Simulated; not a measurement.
# Os4V2C4, r2SCAN with spin-orbit coupling: a self-consistent calculation at fixed positions

Program: an electronic-structure code (development build), plane waves with its own PAW datasets. The cell is a known structure type with other elements put in, at an estimated volume. It was generated, and needn't be a real material.

## Input

Lengths are in Å, energies in eV and positions fractional. Keys for the starting density, mixing and convergence are left out.

```yaml
crystal:
  lattice:
    - [2.931306, 0.0, 0.0]
    - [1.465653, -4.767737, 0.0]
    - [0.0, 0.0, -7.18858]
  atoms:
    - { symbol: Os, position: [0.142, 0.716, 0.931] }
    - { symbol: Os, position: [0.858, 0.284, 0.431] }
    - { symbol: Os, position: [0.858, 0.284, 0.069] }
    - { symbol: Os, position: [0.142, 0.716, 0.569] }
    - { symbol: V, position: [0.406, 0.188, 0.75] }
    - { symbol: V, position: [0.594, 0.812, 0.25] }
    - { symbol: C, position: [0.755, 0.49, 0.75] }
    - { symbol: C, position: [0.245, 0.51, 0.25] }
    - { symbol: C, position: [0.5, 0.0, 0.0] }
    - { symbol: C, position: [0.5, 0.0, 0.5] }
kpoints:
  mp_grid: { grid: [6, 4, 3], shift: [0.0, 0.0, 0.5] }
magnetization:
  noncollinear: true
  spin_orbit: true
scf:
  occupations: { method: fermi_dirac }
hamiltonian:
  pseudopotentials: { kind: paw_fr }
  xc: r2scan
basis:
  ecutwfc: 500
```

## Result

- Free energy: -52325.6633 eV per cell, -5232.5663 eV per atom (its zero depends on the PAW datasets)
- Energy extrapolated to zero smearing: -52325.5443 eV per cell
- Valence electrons: 106
- k-points at the start of the run: 28
- Spin: spinor wavefunctions, with every site's spin moment under 0.01 μB

Electrons near each atom are the smooth valence density's integral over a sphere (radii in Å: Os 1.40, V 1.40, C 1.06). The spheres may overlap, only waves up to 11 Å⁻¹ are summed, and the values aren't ionic charges.

| Atom | Electrons |
|---|---|
| Os 1 | 15.44 |
| Os 2 | 15.44 |
| Os 3 | 15.44 |
| Os 4 | 15.44 |
| V 5 | 13.14 |
| V 6 | 13.14 |
| C 7 | 3.98 |
| C 8 | 3.98 |
| C 9 | 4.40 |
| C 10 | 4.40 |

Long-wave Fourier components of the smooth valence density, as its integral over the cell times exp(-iG·r), in electrons:

| h k l | d, Å | Re | Im |
|---|---|---|---|
| 0 1 0 | 4.768 | -2.49 | 0.00 |
| 0 0 2 | 3.594 | 8.74 | 0.00 |
| 0 1 2 | 2.870 | -2.03 | 0.00 |
| 0 1 -2 | 2.870 | -2.03 | 0.00 |
| 1 0 0 | 2.802 | 3.81 | 0.00 |
| 1 1 0 | 2.802 | 3.81 | 0.00 |
| 1 0 1 | 2.611 | 14.6 | 0.00 |
| 1 0 -1 | 2.611 | -14.6 | 0.00 |
| 1 1 1 | 2.611 | -14.6 | 0.00 |
| 1 1 -1 | 2.611 | 14.6 | 0.00 |
| 0 2 0 | 2.384 | -27.9 | 0.00 |
| 0 2 1 | 2.263 | 13.0 | 0.00 |
| 0 2 -1 | 2.263 | -13.0 | 0.00 |
| 1 0 2 | 2.210 | 17.2 | 0.00 |

This state isn't known to be the ground state.
